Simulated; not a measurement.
# Tb4Pt4Ga4, PBE +U: a self-consistent calculation at fixed positions

Program: an electronic-structure code (development build), plane waves with its own PAW datasets. The cell is strained, with displaced atoms. It was generated, and needn't be a real material.

## Input

Lengths are in Å, energies in eV and positions fractional. Keys for the starting density, mixing and convergence are left out.

```yaml
crystal:
  lattice:
    - [6.786474, -0.011346, -0.084253]
    - [-0.007247, 4.381279, -0.001479]
    - [-0.093232, -0.002563, 7.54801]
  atoms:
    - { symbol: Tb, position: [0.97844, 0.254772, 0.69644] }
    - { symbol: Tb, position: [0.525897, 0.74277, 0.202276] }
    - { symbol: Tb, position: [0.470887, 0.256315, 0.806448] }
    - { symbol: Tb, position: [0.027645, 0.745865, 0.302211] }
    - { symbol: Pt, position: [0.211309, 0.244744, 0.104243] }
    - { symbol: Pt, position: [0.282657, 0.750997, 0.607535] }
    - { symbol: Pt, position: [0.716273, 0.253008, 0.387522] }
    - { symbol: Pt, position: [0.784803, 0.743437, 0.896528] }
    - { symbol: Ga, position: [0.327529, 0.241126, 0.416694] }
    - { symbol: Ga, position: [0.175927, 0.757212, 0.920274] }
    - { symbol: Ga, position: [0.826563, 0.244211, 0.084519] }
    - { symbol: Ga, position: [0.673701, 0.752984, 0.583281] }
kpoints:
  mp_grid: { grid: [3, 4, 3], shift: [0.0, 0.0, 0.0] }
magnetization:
  spin_polarized: false
scf:
  occupations: { method: fermi_dirac, width: 0.011 }
hamiltonian:
  pseudopotentials: { kind: paw }
  xc: pbe
  hubbard:
    projectors: all-electron-ortho-atomic
    sites: [{ species: Tb, l: f, u_eff: 3.81 }]
basis:
  ecutwfc: 420
```

## Result

- Free energy: -104984.7251 eV per cell, -8748.7271 eV per atom (its zero depends on the PAW datasets)
- Energy extrapolated to zero smearing: -104984.7218 eV per cell
- Valence electrons: 200
- k-points at the start of the run: 19
- Spin: not polarised

Electrons near each atom are the smooth valence density's integral over a sphere (radii in Å: Tb 1.40, Pt 1.40, Ga 1.40). The spheres may overlap, only waves up to 11 Å⁻¹ are summed, and the values aren't ionic charges.

| Atom | Electrons |
|---|---|
| Tb 1 | 16.92 |
| Tb 2 | 16.94 |
| Tb 3 | 16.93 |
| Tb 4 | 16.94 |
| Pt 5 | 17.20 |
| Pt 6 | 17.20 |
| Pt 7 | 17.21 |
| Pt 8 | 17.16 |
| Ga 9 | 12.33 |
| Ga 10 | 12.37 |
| Ga 11 | 12.40 |
| Ga 12 | 12.30 |

Eigenvalues of the Hubbard occupation matrices (for one spin):

- Tb 1 4f: 0.02 0.04 0.12 1.00 1.00 1.00 1.00
- Tb 2 4f: 0.03 0.04 0.12 1.00 1.00 1.00 1.00
- Tb 3 4f: 0.03 0.05 0.11 1.00 1.00 1.00 1.00
- Tb 4 4f: 0.03 0.05 0.10 1.00 1.00 1.00 1.00

Long-wave Fourier components of the smooth valence density, as its integral over the cell times exp(-iG·r), in electrons:

| h k l | d, Å | Re | Im |
|---|---|---|---|
| 0 0 1 | 7.546 | 0.73 | -1.13 |
| 1 0 0 | 6.785 | 0.59 | -0.95 |
| 1 0 -1 | 5.109 | 6.97 | 0.00 |
| 1 0 1 | 4.984 | 9.80 | 0.20 |
| 0 1 0 | 4.381 | -0.68 | 0.02 |
| 0 1 -1 | 3.790 | 1.46 | -0.19 |
| 0 1 1 | 3.788 | -1.49 | -1.19 |
| 0 0 2 | 3.773 | -10.4 | 0.81 |
| 1 -1 0 | 3.686 | 0.68 | -1.24 |
| 1 1 0 | 3.675 | 0.18 | -2.08 |
| 2 0 0 | 3.392 | -18.4 | -0.86 |
| 1 0 -2 | 3.333 | 11.5 | 1.35 |
| 1 -1 -1 | 3.329 | 10.6 | -1.61 |
| 1 1 -1 | 3.322 | -8.13 | 1.47 |

This state isn't known to be the ground state.
